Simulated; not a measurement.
# S4Sb4I4, PBEsol: a self-consistent calculation at fixed positions

Program: an electronic-structure code (development build), plane waves with its own PAW datasets. The cell is a slab in vacuum. It was generated, and needn't be a real material.

## Input

Lengths are in Å, energies in eV and positions fractional. Keys for the starting density, mixing and convergence are left out.

```yaml
crystal:
  lattice:
    - [9.809824, 0.0, 0.0]
    - [-0.489919, 10.413374, 0.0]
    - [0.0, 0.0, 21.05626616]
  atoms:
    - { symbol: S, position: [0.825182, 0.055186, 0.42802022] }
    - { symbol: S, position: [0.996169, 0.977156, 0.57197979] }
    - { symbol: S, position: [0.233951, 0.473354, 0.5172892] }
    - { symbol: S, position: [0.591185, 0.562029, 0.48469687] }
    - { symbol: Sb, position: [0.053464, 0.136727, 0.47616424] }
    - { symbol: Sb, position: [0.766894, 0.893329, 0.52159574] }
    - { symbol: Sb, position: [0.463194, 0.404565, 0.56597717] }
    - { symbol: Sb, position: [0.35515, 0.627401, 0.43677618] }
    - { symbol: I, position: [0.377126, 0.850229, 0.54309181] }
    - { symbol: I, position: [0.453086, 0.177528, 0.45446944] }
    - { symbol: I, position: [0.964449, 0.681163, 0.45873035] }
    - { symbol: I, position: [0.859742, 0.345302, 0.54537506] }
kpoints:
  mp_grid: { grid: [2, 2, 1], shift: [0.5, 0.0, 0.0] }
magnetization:
  spin_polarized: false
scf:
  occupations: { method: fermi_dirac }
hamiltonian:
  pseudopotentials: { kind: paw }
  xc: pbesol
basis:
  ecutwfc: 420
```

## Result

- Free energy: -58898.4791 eV per cell, -4908.2066 eV per atom (its zero depends on the PAW datasets)
- Energy extrapolated to zero smearing: -58898.4499 eV per cell
- Valence electrons: 152
- k-points at the start of the run: 2
- Spin: not polarised

Electrons near each atom are the smooth valence density's integral over a sphere (radii in Å: S 1.32, Sb 1.40, I 1.40). The spheres may overlap, only waves up to 11 Å⁻¹ are summed, and the values aren't ionic charges.

| Atom | Electrons |
|---|---|
| S 1 | 5.11 |
| S 2 | 5.09 |
| S 3 | 5.10 |
| S 4 | 5.06 |
| Sb 5 | 12.78 |
| Sb 6 | 12.77 |
| Sb 7 | 12.78 |
| Sb 8 | 12.79 |
| I 9 | 14.99 |
| I 10 | 14.98 |
| I 11 | 14.99 |
| I 12 | 14.99 |

Long-wave Fourier components of the smooth valence density, as its integral over the cell times exp(-iG·r), in electrons:

| h k l | d, Å | Re | Im |
|---|---|---|---|
| 0 0 1 | 21.056 | -143 | 0.27 |
| 0 0 2 | 10.528 | 120 | -0.38 |
| 0 1 0 | 10.413 | -0.32 | 0.19 |
| 1 0 0 | 9.799 | -4.26 | -2.12 |
| 0 1 1 | 9.334 | 3.17 | -1.40 |
| 0 1 -1 | 9.334 | -3.39 | 0.63 |
| 1 0 1 | 8.884 | 0.09 | -0.21 |
| 1 0 -1 | 8.884 | 6.62 | 3.48 |
| 0 1 2 | 7.404 | -4.20 | 2.60 |
| 0 1 -2 | 7.404 | 6.90 | -0.82 |
| 1 -1 0 | 7.310 | 6.23 | 6.79 |
| 1 0 2 | 7.173 | 5.42 | 3.31 |
| 1 0 -2 | 7.173 | -7.07 | -3.79 |
| 0 0 3 | 7.019 | -86.8 | 0.26 |

This state isn't known to be the ground state.
